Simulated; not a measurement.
# B3H6NaSr4, a composed functional: a self-consistent calculation at fixed positions

Program: an electronic-structure code (development build), plane waves with its own PAW datasets. The cell is a known structure type with other elements put in, at an estimated volume, with no exact symmetry. It was generated, and needn't be a real material.

## Input

Lengths are in Å, energies in eV and positions fractional. Keys for the starting density, mixing and convergence are left out.

```yaml
crystal:
  lattice:
    - [-3.77792556, 3.78340162, 3.76903864]
    - [3.79239671, -3.7682606, 3.76836977]
    - [3.77276113, 3.76309616, -3.75389763]
  atoms:
    - { symbol: B, position: [0.037657, 0.519795, 0.511221] }
    - { symbol: B, position: [0.492052, 0.004476, 0.496903] }
    - { symbol: B, position: [0.509828, 0.497409, 0.012005] }
    - { symbol: H, position: [0.027459, 0.336404, 0.347155] }
    - { symbol: H, position: [0.334786, 0.004823, 0.328891] }
    - { symbol: H, position: [0.989346, 0.673081, 0.679473] }
    - { symbol: H, position: [0.687767, 0.998233, 0.678673] }
    - { symbol: H, position: [0.342046, 0.322959, 0.013877] }
    - { symbol: H, position: [0.680361, 0.688529, 0.020493] }
    - { symbol: Na, position: [0.009928, 0.021855, 0.000186] }
    - { symbol: Sr, position: [0.494003, 0.493715, 0.484303] }
    - { symbol: Sr, position: [0.494553, 0.994814, 0.994501] }
    - { symbol: Sr, position: [0.983401, 0.987726, 0.495196] }
    - { symbol: Sr, position: [0.000458, 0.49471, 0.999554] }
kpoints:
  mp_grid: { grid: [4, 4, 4], shift: [0.5, 0.5, 0.5] }
magnetization:
  spin_polarized: false
scf:
  occupations: { method: fermi_dirac, width: 0.0388 }
  lower_state_search: "off"
hamiltonian:
  pseudopotentials: { kind: paw }
  xc:
    exchange: { pbe: { weight: 1.0, kappa: 0.639, mu: 0.1524 } }
    correlation: pbe
basis:
  ecutwfc: 420
```

## Result

- Free energy: -16032.4743 eV per cell, -1145.1767 eV per atom (its zero depends on the PAW datasets)
- Energy extrapolated to zero smearing: -16032.4564 eV per cell
- Valence electrons: 64
- k-points at the start of the run: 32
- Spin: not polarised

Electrons near each atom are the smooth valence density's integral over a sphere (radii in Å: B 1.15, H 0.66, Na 1.40, Sr 1.40). The spheres may overlap, only waves up to 11 Å⁻¹ are summed, and the values aren't ionic charges.

| Atom | Electrons |
|---|---|
| B 1 | 2.59 |
| B 2 | 2.62 |
| B 3 | 2.64 |
| H 4 | 0.71 |
| H 5 | 0.74 |
| H 6 | 0.64 |
| H 7 | 0.64 |
| H 8 | 0.71 |
| H 9 | 0.68 |
| Na 10 | 8.55 |
| Sr 11 | 8.07 |
| Sr 12 | 8.06 |
| Sr 13 | 8.07 |
| Sr 14 | 8.06 |

Long-wave Fourier components of the smooth valence density, as its integral over the cell times exp(-iG·r), in electrons:

| h k l | d, Å | Re | Im |
|---|---|---|---|
| 0 1 0 | 5.350 | 5.52 | -0.56 |
| 1 -1 0 | 5.346 | 5.74 | 0.93 |
| 1 0 0 | 5.344 | 5.40 | -0.79 |
| 0 0 1 | 5.339 | 5.50 | -0.82 |
| 1 0 -1 | 5.329 | 5.62 | -1.20 |
| 0 1 -1 | 5.322 | 5.58 | -2.33 |
| 1 -1 -1 | 3.783 | -8.35 | 1.60 |
| 1 -1 1 | 3.773 | -8.40 | -1.14 |
| 1 1 -1 | 3.769 | -8.40 | -3.12 |
| 0 1 1 | 3.090 | 3.54 | -0.62 |
| 1 -2 0 | 3.089 | 3.54 | 1.20 |
| 1 1 0 | 3.087 | 3.20 | 0.09 |
| 1 0 1 | 3.086 | 3.37 | 0.32 |
| 2 -1 0 | 3.085 | 3.64 | 2.02 |

This state isn't known to be the ground state.
